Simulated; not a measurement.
# O4Ag2Ga2, a composed functional: a self-consistent calculation at fixed positions

Program: an electronic-structure code (development build), plane waves with its own PAW datasets. The cell matches entry 1509345 of the Crystallography Open Database, at 1.015 times its volume per atom.

## Input

Lengths are in Å, energies in eV and positions fractional. Keys for the starting density, mixing and convergence are left out.

```yaml
crystal:
  lattice:
    - [3.045405, 0.0, 0.0]
    - [-1.522703, 2.637402, 0.0]
    - [0.0, 0.0, 12.429626]
  atoms:
    - { symbol: O, position: [0.3333, 0.6667, 0.0804] }
    - { symbol: O, position: [0.6666, 0.3333, 0.5804] }
    - { symbol: O, position: [0.3333, 0.6667, 0.4196] }
    - { symbol: O, position: [0.6667, 0.3334, 0.9196] }
    - { symbol: Ag, position: [0.3333, 0.6667, 0.25] }
    - { symbol: Ag, position: [0.6666, 0.3333, 0.75] }
    - { symbol: Ga, position: [0.0, 0.0, 0.0] }
    - { symbol: Ga, position: [0.0, 0.0, 0.5] }
kpoints:
  mp_grid: { grid: [7, 7, 2], shift: [0.0, 0.0, 0.0] }
magnetization:
  spin_polarized: false
scf:
  occupations: { method: fermi_dirac }
  lower_state_search: "off"
hamiltonian:
  pseudopotentials: { kind: paw }
  xc: { exchange: { rpw86: 0.75, b88: 0.25 }, correlation: pbe }
basis:
  ecutwfc: 420
```

## Result

- Free energy: -25163.7754 eV per cell, -3145.4719 eV per atom (its zero depends on the PAW datasets)
- Energy extrapolated to zero smearing: -25163.7739 eV per cell
- Valence electrons: 88
- k-points at the start of the run: 50
- Spin: not polarised

Electrons near each atom are the smooth valence density's integral over a sphere (radii in Å: O 0.95, Ag 1.40, Ga 1.40). The spheres may overlap, only waves up to 11 Å⁻¹ are summed, and the values aren't ionic charges.

| Atom | Electrons |
|---|---|
| O 1 | 5.73 |
| O 2 | 5.73 |
| O 3 | 5.73 |
| O 4 | 5.73 |
| Ag 5 | 18.07 |
| Ag 6 | 18.07 |
| Ga 7 | 12.68 |
| Ga 8 | 12.68 |

Long-wave Fourier components of the smooth valence density, as the integral over the cell of the density times exp(-iG·r), in electrons:

| h k l | d, Å | Re | Im |
|---|---|---|---|
| 0 0 2 | 6.215 | 1.10 | 0.00 |
| 0 0 4 | 3.107 | 36.3 | 0.00 |
| 0 1 0 | 2.637 | -2.76 | 0.00 |
| 1 -1 0 | 2.637 | -2.77 | -0.01 |
| 1 0 0 | 2.637 | -2.77 | 0.00 |
| 0 1 1 | 2.580 | 26.0 | 0.00 |
| 0 1 -1 | 2.580 | -26.0 | 0.00 |
| 1 -1 1 | 2.580 | 26.0 | 0.01 |
| 1 -1 -1 | 2.580 | -26.0 | -0.01 |
| 1 0 1 | 2.580 | -26.0 | -0.01 |
| 1 0 -1 | 2.580 | 26.0 | 0.01 |
| 0 1 2 | 2.428 | 22.4 | 0.00 |
| 0 1 -2 | 2.428 | 22.4 | 0.00 |
| 1 -1 2 | 2.428 | 22.4 | 0.00 |

This state isn't known to be the ground state.
